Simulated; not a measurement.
# BaF6Cr, r2SCAN: a self-consistent calculation at fixed positions

Program: an electronic-structure code (development build), plane waves with its own PAW datasets. The cell is disordered. It was generated, and needn't be a real material.

## Input

Lengths are in Å, energies in eV and positions fractional. Keys for the starting density, mixing and convergence are left out.

```yaml
crystal:
  lattice:
    - [5.025532, 0.526592, -0.489126]
    - [0.288273, 4.416721, 0.883464]
    - [-0.642168, -0.118672, 5.343809]
  atoms:
    - { symbol: Ba, position: [0.392076, 0.082989, 0.992934] }
    - { symbol: F, position: [0.041472, 0.693237, 0.777695] }
    - { symbol: F, position: [0.760306, 0.528953, 0.850219] }
    - { symbol: F, position: [0.836856, 0.972684, 0.501526] }
    - { symbol: F, position: [0.759475, 0.343109, 0.581036] }
    - { symbol: F, position: [0.588614, 0.732668, 0.52525] }
    - { symbol: F, position: [0.741022, 0.446803, 0.241706] }
    - { symbol: Cr, position: [0.164733, 0.575252, 0.403074] }
kpoints:
  mp_grid: { grid: [4, 4, 4], shift: [0.5, 0.5, 0.5] }
magnetization:
  spin_polarized: false
scf:
  occupations: { method: fermi_dirac }
  lower_state_search: "off"
hamiltonian:
  pseudopotentials: { kind: paw }
  xc: r2scan
basis:
  ecutwfc: 500
```

## Result

- Free energy: -14189.3867 eV per cell, -1773.6733 eV per atom (its zero depends on the PAW datasets)
- Energy extrapolated to zero smearing: -14189.2585 eV per cell
- Valence electrons: 66
- k-points at the start of the run: 32
- Spin: not polarised

Electrons near each atom are the smooth valence density's integral over a sphere (radii in Å: Ba 1.40, F 0.96, Cr 1.40). The spheres may overlap, only waves up to 11 Å⁻¹ are summed, and the values aren't ionic charges.

| Atom | Electrons |
|---|---|
| Ba 1 | 7.26 |
| F 2 | 6.70 |
| F 3 | 6.64 |
| F 4 | 6.64 |
| F 5 | 6.60 |
| F 6 | 6.68 |
| F 7 | 6.65 |
| Cr 8 | 12.56 |

Long-wave Fourier components of the smooth valence density, as its integral over the cell times exp(-iG·r), in electrons:

| h k l | d, Å | Re | Im |
|---|---|---|---|
| 0 0 1 | 5.146 | -16.3 | 2.97 |
| 1 0 0 | 4.868 | 5.62 | 12.6 |
| 0 1 0 | 4.372 | -17.2 | 9.44 |
| 1 0 -1 | 4.072 | 0.07 | -8.24 |
| 0 1 1 | 3.727 | 1.01 | -4.73 |
| 1 1 0 | 3.608 | -0.41 | 0.83 |
| 1 0 1 | 3.169 | -9.34 | -2.16 |
| 0 1 -1 | 3.040 | 7.46 | -8.54 |
| 1 -1 0 | 2.985 | -11.0 | -7.49 |
| 1 -1 -1 | 2.985 | -4.80 | -19.1 |
| 1 1 -1 | 2.975 | -8.35 | -6.26 |
| 1 1 1 | 2.935 | -5.56 | -9.54 |
| 0 0 2 | 2.573 | 6.36 | 8.34 |
| 1 0 -2 | 2.549 | -14.1 | -6.87 |

This state isn't known to be the ground state.
